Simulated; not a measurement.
# Se4Cm2, r2SCAN: a self-consistent calculation at fixed positions

Program: an electronic-structure code (development build), plane waves with its own PAW datasets. The cell is strained, with displaced atoms. It was generated, and needn't be a real material.

## Input

Lengths are in Å, energies in eV and positions fractional. Keys for the starting density, mixing and convergence are left out.

```yaml
crystal:
  lattice:
    - [4.122859, 0.006703, 0.007629]
    - [0.006703, 4.094151, -0.010424]
    - [0.015588, -0.021298, 8.35047]
  atoms:
    - { symbol: Se, position: [0.99725, 0.005398, 0.002542] }
    - { symbol: Se, position: [0.502249, 0.500947, 0.993772] }
    - { symbol: Se, position: [0.504177, 0.036146, 0.606935] }
    - { symbol: Se, position: [0.002201, 0.509245, 0.3687] }
    - { symbol: Cm, position: [0.505281, 0.016061, 0.271028] }
    - { symbol: Cm, position: [0.98846, 0.484419, 0.73482] }
kpoints:
  mp_grid: { grid: [5, 5, 2], shift: [0.0, 0.5, 0.5] }
magnetization:
  spin_polarized: true
scf:
  occupations: { method: fermi_dirac }
hamiltonian:
  pseudopotentials: { kind: paw }
  xc: r2scan
basis:
  ecutwfc: 500
```

## Result

- Free energy: -54321.3454 eV per cell, -9053.5576 eV per atom (its zero depends on the PAW datasets)
- Energy extrapolated to zero smearing: -54321.3263 eV per cell
- Valence electrons: 100
- k-points at the start of the run: 25
- Spin: collinear
- Total spin moment of the cell: about 13.8 μB

Electrons near each atom are the smooth valence density's integral over a sphere (radii in Å: Se 1.40, Cm 1.40). The spheres may overlap, only waves up to 11 Å⁻¹ are summed, and the values aren't ionic charges. The spin moments are the program's own, from other spheres that don't overlap.

| Atom | Electrons | Spin moment, μB |
|---|---|---|
| Se 1 | 15.02 | -0.06 |
| Se 2 | 15.02 | -0.06 |
| Se 3 | 15.16 | -0.04 |
| Se 4 | 15.16 | -0.04 |
| Cm 5 | 15.32 | 6.70 |
| Cm 6 | 15.29 | 6.76 |

Long-wave Fourier components of the smooth valence density, as its integral over the cell times exp(-iG·r), in electrons:

| h k l | d, Å | Re | Im |
|---|---|---|---|
| 0 0 1 | 8.350 | 4.33 | -1.29 |
| 0 0 2 | 4.175 | 3.38 | 1.79 |
| 1 0 0 | 4.123 | -0.03 | 1.88 |
| 0 1 0 | 4.094 | -0.32 | -4.98 |
| 1 0 1 | 3.702 | 0.93 | 5.40 |
| 1 0 -1 | 3.691 | 2.49 | -5.14 |
| 0 1 -1 | 3.683 | -3.69 | 8.33 |
| 0 1 1 | 3.669 | 0.76 | -5.08 |
| 1 0 2 | 2.939 | -2.92 | 15.4 |
| 0 1 -2 | 2.931 | 6.34 | 18.9 |
| 1 0 -2 | 2.928 | -3.85 | -16.5 |
| 0 1 2 | 2.916 | 0.43 | -17.0 |
| 1 1 0 | 2.910 | -18.1 | 2.74 |
| 1 -1 0 | 2.900 | -18.3 | -2.55 |

This state isn't known to be the ground state. An open f shell has many self-consistent states, and a run often ends in a higher one.
